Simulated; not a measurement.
# Be4C2F, PBE: a self-consistent calculation at fixed positions

Program: an electronic-structure code (development build), plane waves with its own PAW datasets. The cell is a crystal's, with a point defect. It was generated, and needn't be a real material.

## Input

Lengths are in Å, energies in eV and positions fractional. Keys for the starting density, mixing and convergence are left out.

```yaml
crystal:
  lattice:
    - [-4.729407, 2.292966, 2.368572]
    - [2.334236, 0.009706, 2.297931]
    - [2.359681, 2.298659, -0.015738]
  atoms:
    - { symbol: Be, position: [0.131542, 0.38148, 0.356266] }
    - { symbol: Be, position: [0.613605, 0.867535, 0.901526] }
    - { symbol: Be, position: [0.358578, 0.131389, 0.14328] }
    - { symbol: Be, position: [0.878648, 0.652139, 0.630065] }
    - { symbol: C, position: [0.992958, 0.978829, 0.004647] }
    - { symbol: C, position: [0.490785, 0.51403, 0.489731] }
    - { symbol: F, position: [0.179799, 0.731663, 0.656931] }
kpoints:
  mp_grid: { grid: [4, 6, 6], shift: [0.0, 0.5, 0.5] }
magnetization:
  spin_polarized: false
scf:
  occupations: { method: fermi_dirac }
  lower_state_search: "off"
hamiltonian:
  pseudopotentials: { kind: paw }
  xc: pbe
basis:
  ecutwfc: 420
```

## Result

- Free energy: -1676.2096 eV per cell, -239.4585 eV per atom (its zero depends on the PAW datasets)
- Energy extrapolated to zero smearing: -1676.1603 eV per cell
- Valence electrons: 23
- k-points at the start of the run: 72
- Spin: not polarised

Electrons near each atom are the smooth valence density's integral over a sphere (radii in Å: Be 1.31, C 1.06, F 0.96). The spheres may overlap, only waves up to 11 Å⁻¹ are summed, and the values aren't ionic charges.

| Atom | Electrons |
|---|---|
| Be 1 | 3.04 |
| Be 2 | 2.35 |
| Be 3 | 2.67 |
| Be 4 | 3.04 |
| C 5 | 3.91 |
| C 6 | 3.89 |
| F 7 | 6.91 |

Long-wave Fourier components of the smooth valence density, as its integral over the cell times exp(-iG·r), in electrons:

| h k l | d, Å | Re | Im |
|---|---|---|---|
| 1 0 0 | 5.401 | 2.72 | -6.03 |
| 1 -1 -1 | 2.820 | 1.19 | 4.79 |
| 0 0 1 | 2.780 | -2.73 | 3.91 |
| 0 1 0 | 2.780 | -0.61 | 5.66 |
| 2 0 0 | 2.700 | 1.03 | -3.43 |
| 1 0 -1 | 2.697 | -0.60 | 0.81 |
| 0 1 1 | 2.674 | 0.21 | -3.02 |
| 1 -1 0 | 2.658 | -0.44 | -1.47 |
| 2 -1 -1 | 2.356 | 7.10 | 0.89 |
| 1 1 0 | 2.319 | 6.38 | 2.69 |
| 1 0 1 | 2.295 | 4.97 | 4.14 |
| 2 0 -1 | 2.161 | -1.24 | 4.07 |
| 2 -1 0 | 2.122 | -2.89 | 2.65 |
| 1 1 1 | 2.119 | -3.94 | 1.88 |

This state isn't known to be the ground state.
